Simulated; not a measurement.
# Ba3Si6, r2SCAN: a self-consistent calculation at fixed positions

Program: an electronic-structure code (development build), plane waves with its own PAW datasets. The cell is a known structure type with other elements put in, at an estimated volume, with no exact symmetry. It was generated, and needn't be a real material.

## Input

Lengths are in Å, energies in eV and positions fractional. Keys for the starting density, mixing and convergence are left out.

```yaml
crystal:
  lattice:
    - [2.57651042, 4.53374423, -0.01503608]
    - [-2.66093151, 4.58248536, 0.05048836]
    - [-0.09410814, 0.02939713, 7.70139991]
  atoms:
    - { symbol: Ba, position: [0.50165, 0.999536, 0.83374] }
    - { symbol: Ba, position: [0.020501, 0.498069, 0.162252] }
    - { symbol: Ba, position: [0.512719, 0.482328, 0.495379] }
    - { symbol: Si, position: [0.156259, 0.681238, 0.833142] }
    - { symbol: Si, position: [0.309375, 0.849528, 0.148096] }
    - { symbol: Si, position: [0.15093, 0.180332, 0.501743] }
    - { symbol: Si, position: [0.838197, 0.336333, 0.813672] }
    - { symbol: Si, position: [0.675839, 0.154195, 0.172557] }
    - { symbol: Si, position: [0.858974, 0.823741, 0.489732] }
kpoints:
  mp_grid: { grid: [4, 4, 3], shift: [0.5, 0.0, 0.0] }
magnetization:
  spin_polarized: false
scf:
  occupations: { method: fermi_dirac }
  lower_state_search: "off"
hamiltonian:
  pseudopotentials: { kind: paw }
  xc: r2scan
basis:
  ecutwfc: 500
```

## Result

- Free energy: -21719.6196 eV per cell, -2413.2911 eV per atom (its zero depends on the PAW datasets)
- Energy extrapolated to zero smearing: -21719.4998 eV per cell
- Valence electrons: 54
- k-points at the start of the run: 24
- Spin: not polarised

Electrons near each atom are the smooth valence density's integral over a sphere (radii in Å: Ba 1.40, Si 1.40). The spheres may overlap, only waves up to 11 Å⁻¹ are summed, and the values aren't ionic charges.

| Atom | Electrons |
|---|---|
| Ba 1 | 7.68 |
| Ba 2 | 7.68 |
| Ba 3 | 7.69 |
| Si 4 | 3.17 |
| Si 5 | 3.17 |
| Si 6 | 3.19 |
| Si 7 | 3.18 |
| Si 8 | 3.17 |
| Si 9 | 3.16 |

Long-wave Fourier components of the smooth valence density, as the integral over the cell of the density times exp(-iG·r), in electrons:

| h k l | d, Å | Re | Im |
|---|---|---|---|
| 0 0 1 | 7.699 | 0.06 | 0.03 |
| 0 1 0 | 4.577 | -3.48 | -0.68 |
| 1 1 0 | 4.557 | -3.42 | 1.04 |
| 1 0 0 | 4.504 | -2.57 | -0.37 |
| 0 1 1 | 3.978 | 3.71 | 6.59 |
| 1 1 1 | 3.935 | -5.83 | -0.12 |
| 1 0 -1 | 3.918 | 3.55 | 4.46 |
| 1 1 -1 | 3.909 | -7.78 | 0.26 |
| 0 1 -1 | 3.891 | 3.84 | -4.44 |
| 1 0 1 | 3.858 | 2.42 | -6.56 |
| 0 0 2 | 3.850 | 0.17 | 0.01 |
| 0 1 2 | 2.983 | -2.72 | 3.91 |
| 1 0 -2 | 2.952 | -1.57 | 4.24 |
| 1 1 2 | 2.952 | 4.43 | -0.06 |

This state isn't known to be the ground state.
